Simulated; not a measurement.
# Ca2Sb4As4, PBE: a self-consistent calculation at fixed positions

Program: an electronic-structure code (development build), plane waves with its own PAW datasets. The cell is a known structure type with other elements put in, then strained and with its atoms displaced. It was generated, and needn't be a real material.

## Input

Lengths are in Å, energies in eV and positions fractional. Keys for the starting density, mixing and convergence are left out.

```yaml
crystal:
  lattice:
    - [1.928168, 3.329041, -0.075828]
    - [-2.125785, 3.443135, -0.168053]
    - [0.399168, -0.60943, 17.531545]
  atoms:
    - { symbol: Ca, position: [0.961109, 0.067956, 0.491152] }
    - { symbol: Ca, position: [0.032148, 0.95741, 0.994603] }
    - { symbol: Sb, position: [0.715456, 0.692816, 0.326956] }
    - { symbol: Sb, position: [0.351322, 0.292744, 0.815447] }
    - { symbol: Sb, position: [0.716025, 0.670128, 0.170128] }
    - { symbol: Sb, position: [0.419167, 0.257081, 0.666607] }
    - { symbol: As, position: [0.26457, 0.420532, 0.406955] }
    - { symbol: As, position: [0.698433, 0.634516, 0.901654] }
    - { symbol: As, position: [0.34513, 0.309974, 0.086993] }
    - { symbol: As, position: [0.725568, 0.639151, 0.606662] }
kpoints:
  mp_grid: { grid: [5, 5, 1], shift: [0.5, 0.0, 0.0] }
magnetization:
  spin_polarized: false
scf:
  occupations: { method: fermi_dirac }
  lower_state_search: "off"
hamiltonian:
  pseudopotentials: { kind: paw }
  xc: pbe
basis:
  ecutwfc: 420
```

## Result

- Free energy: -48994.0349 eV per cell, -4899.4035 eV per atom (its zero depends on the PAW datasets)
- Energy extrapolated to zero smearing: -48993.9520 eV per cell
- Valence electrons: 140
- k-points at the start of the run: 13
- Spin: not polarised

Electrons near each atom are the smooth valence density's integral over a sphere (radii in Å: Ca 1.40, Sb 1.40, As 1.40). The spheres may overlap, only waves up to 11 Å⁻¹ are summed, and the values aren't ionic charges.

| Atom | Electrons |
|---|---|
| Ca 1 | 8.67 |
| Ca 2 | 8.70 |
| Sb 3 | 13.23 |
| Sb 4 | 13.14 |
| Sb 5 | 13.10 |
| Sb 6 | 13.38 |
| As 7 | 14.42 |
| As 8 | 14.20 |
| As 9 | 14.24 |
| As 10 | 14.38 |

Long-wave Fourier components of the smooth valence density, as its integral over the cell times exp(-iG·r), in electrons:

| h k l | d, Å | Re | Im |
|---|---|---|---|
| 0 0 1 | 17.486 | -0.46 | 1.99 |
| 0 0 2 | 8.743 | 6.45 | -0.42 |
| 0 0 3 | 5.829 | 4.23 | -3.91 |
| 0 0 4 | 4.372 | -36.9 | 1.79 |
| 0 1 0 | 3.558 | -27.9 | -1.28 |
| 0 1 -1 | 3.538 | -11.7 | -2.20 |
| 0 0 5 | 3.497 | 3.72 | -7.01 |
| 0 1 1 | 3.437 | 17.6 | 4.12 |
| 1 0 0 | 3.389 | -18.6 | 7.91 |
| 0 1 -2 | 3.384 | 13.7 | 3.09 |
| 1 1 0 | 3.376 | -36.4 | 5.32 |
| 1 1 -1 | 3.358 | 3.84 | -4.46 |
| 1 0 1 | 3.328 | 0.74 | -10.3 |
| 1 0 -1 | 3.327 | -8.61 | 6.33 |

This state isn't known to be the ground state.
